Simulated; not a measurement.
# SbPd2O4, r2SCAN with spin-orbit coupling: a self-consistent calculation at fixed positions

Program: an electronic-structure code (development build), plane waves with its own PAW datasets. The cell is a crystal's, with a point defect. It was generated, and needn't be a real material.

## Input

Lengths are in Å, energies in eV and positions fractional. Keys for the starting density, mixing and convergence are left out.

```yaml
crystal:
  lattice:
    - [0.091143, 0.142587, 4.601797]
    - [4.621492, -2.638121, 2.309833]
    - [4.404788, 2.420695, -2.124808]
  atoms:
    - { symbol: Sb, position: [0.062116, 0.718811, 0.239089] }
    - { symbol: Pd, position: [0.45105, 0.014916, 0.463438] }
    - { symbol: Pd, position: [0.503166, 0.499173, 0.003354] }
    - { symbol: O, position: [0.030567, 0.346488, 0.347725] }
    - { symbol: O, position: [0.456625, 0.141933, 0.122079] }
    - { symbol: O, position: [0.998995, 0.649881, 0.630627] }
    - { symbol: O, position: [0.507077, 0.8459, 0.850706] }
kpoints:
  mp_grid: { grid: [5, 4, 4], shift: [0.5, 0.5, 0.5] }
magnetization:
  noncollinear: true
  spin_orbit: true
scf:
  occupations: { method: fermi_dirac }
hamiltonian:
  pseudopotentials: { kind: paw_fr }
  xc: r2scan
basis:
  ecutwfc: 500
```

## Result

- Free energy: -22712.1399 eV per cell, -3244.5914 eV per atom (its zero depends on the PAW datasets)
- Energy extrapolated to zero smearing: -22712.0694 eV per cell
- Valence electrons: 75
- k-points at the start of the run: 40
- Spin: spinor wavefunctions, with every site's spin moment under 0.01 μB

Electrons near each atom are the smooth valence density's integral over a sphere (radii in Å: Sb 1.40, Pd 1.40, O 0.95). The spheres may overlap, only waves up to 11 Å⁻¹ are summed, and the values aren't ionic charges.

| Atom | Electrons |
|---|---|
| Sb 1 | 12.85 |
| Pd 2 | 18.16 |
| Pd 3 | 17.47 |
| O 4 | 5.74 |
| O 5 | 5.64 |
| O 6 | 5.59 |
| O 7 | 5.67 |

Long-wave Fourier components of the smooth valence density, as its integral over the cell times exp(-iG·r), in electrons:

| h k l | d, Å | Re | Im |
|---|---|---|---|
| 0 1 0 | 4.598 | -2.11 | 9.87 |
| 0 1 1 | 4.506 | -23.0 | 0.68 |
| 0 0 1 | 4.402 | 1.46 | -14.5 |
| 1 1 0 | 4.164 | -11.6 | 6.77 |
| 1 0 -1 | 4.023 | -6.41 | 11.1 |
| 1 0 0 | 3.554 | -15.9 | -9.55 |
| 1 1 -1 | 3.333 | 15.6 | 0.51 |
| 1 -1 -1 | 2.793 | 28.2 | -2.76 |
| 1 1 1 | 2.789 | 27.9 | 3.11 |
| 1 2 0 | 2.765 | -30.5 | -0.67 |
| 0 2 1 | 2.658 | -3.11 | 5.97 |
| 1 0 -2 | 2.603 | -27.0 | 5.80 |
| 0 1 -1 | 2.594 | -11.8 | 1.19 |
| 1 2 1 | 2.564 | 12.0 | 13.0 |

A later search on this cell and these settings reached a state 3.3 meV per atom lower, so the state above isn't the ground state.
